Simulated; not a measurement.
# VO2Sr2Br2, PBE with spin-orbit coupling: a self-consistent calculation at fixed positions

Program: an electronic-structure code (development build), plane waves with its own PAW datasets. The cell is a known structure type with other elements put in, at an estimated volume. It was generated, and needn't be a real material.

## Input

Lengths are in Å, energies in eV and positions fractional. Keys for the starting density, mixing and convergence are left out.

```yaml
crystal:
  lattice:
    - [0.0, 3.999771, 0.0]
    - [3.999771, 0.0, 0.0]
    - [1.999886, 1.999886, -8.909942]
  atoms:
    - { symbol: V, position: [0.0, 0.0, 0.0], spin: 2, spin_axis: [0.0, 1.0, 0.0] }
    - { symbol: O, position: [0.5, 0.0, 0.0] }
    - { symbol: O, position: [0.0, 0.5, 0.0] }
    - { symbol: Sr, position: [0.4097, 0.4097, 0.1806] }
    - { symbol: Sr, position: [0.5903, 0.5903, 0.8194] }
    - { symbol: Br, position: [0.1707, 0.1707, 0.6586] }
    - { symbol: Br, position: [0.8293, 0.8293, 0.3414] }
kpoints:
  mp_grid: { grid: [5, 5, 2], shift: [0.5, 0.5, 0.5] }
magnetization:
  noncollinear: true
  spin_orbit: true
scf:
  occupations: { method: cold, width: 0.0106 }
hamiltonian:
  pseudopotentials: { kind: paw_fr }
  xc: pbe
basis:
  ecutwfc: 420
```

## Result

- Free energy: -16714.0605 eV per cell, -2387.7229 eV per atom (its zero depends on the PAW datasets)
- Energy extrapolated to zero smearing: -16714.0606 eV per cell
- Valence electrons: 59
- k-points at the start of the run: 25
- Spin: spinor wavefunctions
- Total spin moment of the cell: about (0.0, 3.0, 0.0) μB

Electrons near each atom are the smooth valence density's integral over a sphere (radii in Å: V 1.40, O 0.95, Sr 1.40, Br 1.40). The spheres may overlap, only waves up to 11 Å⁻¹ are summed, and the values aren't ionic charges. The spin moments are the program's own, under a smooth weight round each atom that overlaps its neighbours', so an atom can show some of a neighbour's spin and they needn't add up to the total.

| Atom | Electrons | Spin moment (x, y, z), μB |
|---|---|---|
| V 1 | 12.68 | 0.00, 2.15, 0.00 |
| O 2 | 5.74 | 0.00, 0.20, 0.00 |
| O 3 | 5.74 | 0.00, 0.20, 0.00 |
| Sr 4 | 8.12 | 0.00, 0.03, 0.00 |
| Sr 5 | 8.12 | 0.00, 0.03, 0.00 |
| Br 6 | 6.13 | 0.00, 0.05, 0.00 |
| Br 7 | 6.13 | 0.00, 0.05, 0.00 |

Long-wave Fourier components of the smooth valence density, as its integral over the cell times exp(-iG·r), in electrons:

| h k l | d, Å | Re | Im |
|---|---|---|---|
| 0 0 1 | 8.910 | 24.5 | 0.00 |
| 0 0 2 | 4.455 | 8.66 | 0.00 |
| 0 1 0 | 3.903 | 3.67 | 0.00 |
| 0 1 1 | 3.903 | 3.67 | 0.00 |
| 1 0 0 | 3.903 | 3.67 | 0.00 |
| 1 0 1 | 3.903 | 3.67 | 0.00 |
| 0 1 2 | 3.318 | 3.39 | 0.00 |
| 0 1 -1 | 3.318 | 3.39 | 0.00 |
| 1 0 2 | 3.318 | 3.39 | 0.00 |
| 1 0 -1 | 3.318 | 3.39 | 0.00 |
| 0 0 3 | 2.970 | 13.8 | 0.00 |
| 1 -1 0 | 2.828 | 13.1 | 0.00 |
| 1 1 1 | 2.828 | 13.1 | 0.00 |
| 1 1 0 | 2.696 | 0.36 | 0.00 |

This state isn't known to be the ground state.
